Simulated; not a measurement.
# Mn2P2Rb2, a composed functional: a self-consistent calculation at fixed positions

Program: an electronic-structure code (development build), plane waves with its own PAW datasets. The cell is disordered. It was generated, and needn't be a real material.

## Input

Lengths are in Å, energies in eV and positions fractional. Keys for the starting density, mixing and convergence are left out.

```yaml
crystal:
  lattice:
    - [4.217368, -0.876273, -3.396392]
    - [-0.65547, 6.578992, -0.117831]
    - [1.226644, 0.310289, 4.692054]
  atoms:
    - { symbol: Mn, position: [0.212325, 0.244533, 0.009091] }
    - { symbol: Mn, position: [0.054225, 0.764358, 0.961621] }
    - { symbol: P, position: [0.512628, 0.715464, 0.333904] }
    - { symbol: P, position: [0.524612, 0.526038, 0.75389] }
    - { symbol: Rb, position: [0.574255, 0.994058, 0.84623] }
    - { symbol: Rb, position: [0.903155, 0.447525, 0.400298] }
kpoints:
  mp_grid: { grid: [4, 3, 4], shift: [0.0, 0.0, 0.0] }
magnetization:
  spin_polarized: false
scf:
  occupations: { method: fermi_dirac }
  lower_state_search: "off"
hamiltonian:
  pseudopotentials: { kind: paw }
  xc: { exchange: { pbe: 0.69, rpw86: 0.31 }, correlation: lyp }
basis:
  ecutwfc: 420
```

## Result

- Free energy: -15883.9020 eV per cell, -2647.3170 eV per atom (its zero depends on the PAW datasets)
- Energy extrapolated to zero smearing: -15883.5789 eV per cell
- Valence electrons: 58
- k-points at the start of the run: 26
- Spin: not polarised

Electrons near each atom are the smooth valence density's integral over a sphere (radii in Å: Mn 1.40, P 1.39, Rb 1.40). The spheres may overlap, only waves up to 11 Å⁻¹ are summed, and the values aren't ionic charges.

| Atom | Electrons |
|---|---|
| Mn 1 | 13.94 |
| Mn 2 | 14.07 |
| P 3 | 4.38 |
| P 4 | 4.36 |
| Rb 5 | 7.56 |
| Rb 6 | 7.58 |

Long-wave Fourier components of the smooth valence density, as the integral over the cell of the density times exp(-iG·r), in electrons:

| h k l | d, Å | Re | Im |
|---|---|---|---|
| 0 1 0 | 6.423 | -2.74 | 2.49 |
| 1 0 0 | 4.852 | 7.84 | -9.48 |
| 0 0 1 | 4.409 | 21.6 | 4.11 |
| 1 -1 0 | 4.405 | 2.16 | -5.36 |
| 1 0 -1 | 4.277 | 8.92 | -12.3 |
| 1 -1 -1 | 3.796 | 7.84 | -7.19 |
| 0 1 -1 | 3.780 | 11.5 | -5.55 |
| 0 1 1 | 3.506 | 5.55 | 5.03 |
| 1 1 0 | 3.494 | -11.0 | 2.14 |
| 1 1 -1 | 3.364 | 1.25 | 10.4 |
| 0 2 0 | 3.212 | -13.2 | 2.83 |
| 1 -2 0 | 3.028 | -11.6 | 12.7 |
| 1 -2 -1 | 2.746 | -14.6 | 22.2 |
| 1 0 1 | 2.740 | 7.66 | -16.1 |

This state isn't known to be the ground state. Spin polarisation was switched off, and a magnetic state may lie much lower.
